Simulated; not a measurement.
# InTbPd2, a composed functional: a self-consistent calculation at fixed positions

Program: an electronic-structure code (development build), plane waves with its own PAW datasets. The cell is a known structure type with other elements put in, at an estimated volume. It was generated, and needn't be a real material.

## Input

Lengths are in Å, energies in eV and positions fractional. Keys for the starting density, mixing and convergence are left out.

```yaml
crystal:
  lattice:
    - [0.0, 3.334279, 3.334279]
    - [3.334279, 0.0, 3.334279]
    - [3.334279, 3.334279, 0.0]
  atoms:
    - { symbol: In, position: [0.0, 0.0, 0.0] }
    - { symbol: Tb, position: [0.5, 0.5, 0.5] }
    - { symbol: Pd, position: [0.25, 0.25, 0.25] }
    - { symbol: Pd, position: [0.75, 0.75, 0.75] }
kpoints:
  mp_grid: { grid: [3, 3, 3], shift: [0, 0, 0] }
magnetization:
  spin_polarized: false
scf:
  occupations: { method: fermi_dirac }
hamiltonian:
  pseudopotentials: { kind: paw }
  xc: { preset: r2scan0, exx: 0.38 }
basis:
  ecutwfc: 500
```

## Result

The hybrid ran on the mesh above. Its free energy and density were then corrected to a 5×5×5 mesh, by adding the change that an r2SCAN run showed between the two meshes.

- Free energy: -29528.9950 eV per cell, -7382.2487 eV per atom (its zero depends on the PAW datasets)
- Valence electrons: 68
- Spin: not polarised

Electrons near each atom are the smooth valence density's integral over a sphere (radii in Å: In 1.40, Tb 1.40, Pd 1.40). The spheres may overlap, only waves up to 11 Å⁻¹ are summed, and the values aren't ionic charges.

| Atom | Electrons |
|---|---|
| In 1 | 11.59 |
| Tb 2 | 16.71 |
| Pd 3 | 17.48 |
| Pd 4 | 17.48 |

Long-wave Fourier components of the smooth valence density, as its integral over the cell times exp(-iG·r), in electrons:

| h k l | d, Å | Re | Im |
|---|---|---|---|
| 0 0 1 | 3.850 | -4.36 | 0.00 |
| 0 1 0 | 3.850 | -4.36 | 0.00 |
| 1 0 0 | 3.850 | -4.36 | 0.00 |
| 1 1 1 | 3.850 | -4.37 | 0.00 |
| 0 1 1 | 3.334 | -4.77 | 0.00 |
| 1 0 1 | 3.334 | -4.75 | 0.00 |
| 1 1 0 | 3.334 | -4.75 | 0.00 |
| 0 1 -1 | 2.358 | 33.6 | 0.00 |
| 1 0 -1 | 2.358 | 33.6 | 0.00 |
| 1 1 2 | 2.358 | 33.5 | 0.00 |
| 1 2 1 | 2.358 | 33.5 | 0.00 |
| 1 -1 0 | 2.358 | 33.6 | 0.00 |
| 2 1 1 | 2.358 | 33.6 | 0.00 |
| 0 1 2 | 2.011 | -2.85 | 0.00 |

This state isn't known to be the ground state.
